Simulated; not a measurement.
# Cu2H2Au, PBE with spin-orbit coupling: a self-consistent calculation at fixed positions

Program: an electronic-structure code (development build), plane waves with its own PAW datasets. The cell is a crystal's, with a point defect. It was generated, and needn't be a real material.

## Input

Lengths are in Å, energies in eV and positions fractional. Keys for the starting density, mixing and convergence are left out.

```yaml
crystal:
  lattice:
    - [1.643161, 2.820776, -0.020119]
    - [-1.645409, 2.822074, 0.009802]
    - [-0.047721, -0.0095, 5.154659]
  atoms:
    - { symbol: Cu, position: [0.413305, 0.291957, 0.015208] }
    - { symbol: Cu, position: [0.694744, 0.636308, 0.513036] }
    - { symbol: H, position: [0.329331, 0.331327, 0.404245] }
    - { symbol: H, position: [0.70662, 0.656719, 0.902398] }
    - { symbol: Au, position: [0.99982, 0.079567, 0.265084] }
kpoints:
  mp_grid: { grid: [6, 6, 4], shift: [0.0, 0.0, 0.5] }
magnetization:
  noncollinear: true
  spin_orbit: true
scf:
  occupations: { method: methfessel_paxton, width: 0.0785 }
hamiltonian:
  pseudopotentials: { kind: paw_fr }
  xc: pbe
basis:
  ecutwfc: 420
```

## Result

- Free energy: -26463.2097 eV per cell, -5292.6419 eV per atom (its zero depends on the PAW datasets)
- Energy extrapolated to zero smearing: -26463.2096 eV per cell
- Valence electrons: 59
- k-points at the start of the run: 72
- Spin: spinor wavefunctions, with every site's spin moment under 0.01 μB

Electrons near each atom are the smooth valence density's integral over a sphere (radii in Å: Cu 1.40, H 0.66, Au 1.40). The spheres may overlap, only waves up to 11 Å⁻¹ are summed, and the values aren't ionic charges.

| Atom | Electrons |
|---|---|
| Cu 1 | 19.42 |
| Cu 2 | 19.50 |
| H 3 | 0.65 |
| H 4 | 0.59 |
| Au 5 | 18.95 |

Long-wave Fourier components of the smooth valence density, as its integral over the cell times exp(-iG·r), in electrons:

| h k l | d, Å | Re | Im |
|---|---|---|---|
| 0 0 1 | 5.154 | -1.53 | -16.1 |
| 0 1 0 | 2.842 | -3.85 | -8.32 |
| 1 0 0 | 2.840 | -6.27 | 6.12 |
| 1 1 0 | 2.821 | -1.81 | -4.07 |
| 0 0 2 | 2.577 | 17.1 | -1.84 |
| 1 0 -1 | 2.506 | -5.44 | -9.61 |
| 0 1 1 | 2.504 | -2.81 | -30.4 |
| 1 1 -1 | 2.479 | 3.84 | 32.4 |
| 0 1 -1 | 2.474 | 11.5 | -12.7 |
| 1 1 1 | 2.471 | -0.03 | 15.3 |
| 1 0 1 | 2.469 | -9.77 | -27.0 |
| 1 0 -2 | 1.925 | -20.0 | 1.22 |
| 0 1 2 | 1.923 | -15.9 | 3.30 |
| 1 1 -2 | 1.906 | -15.1 | 1.82 |

This state isn't known to be the ground state.
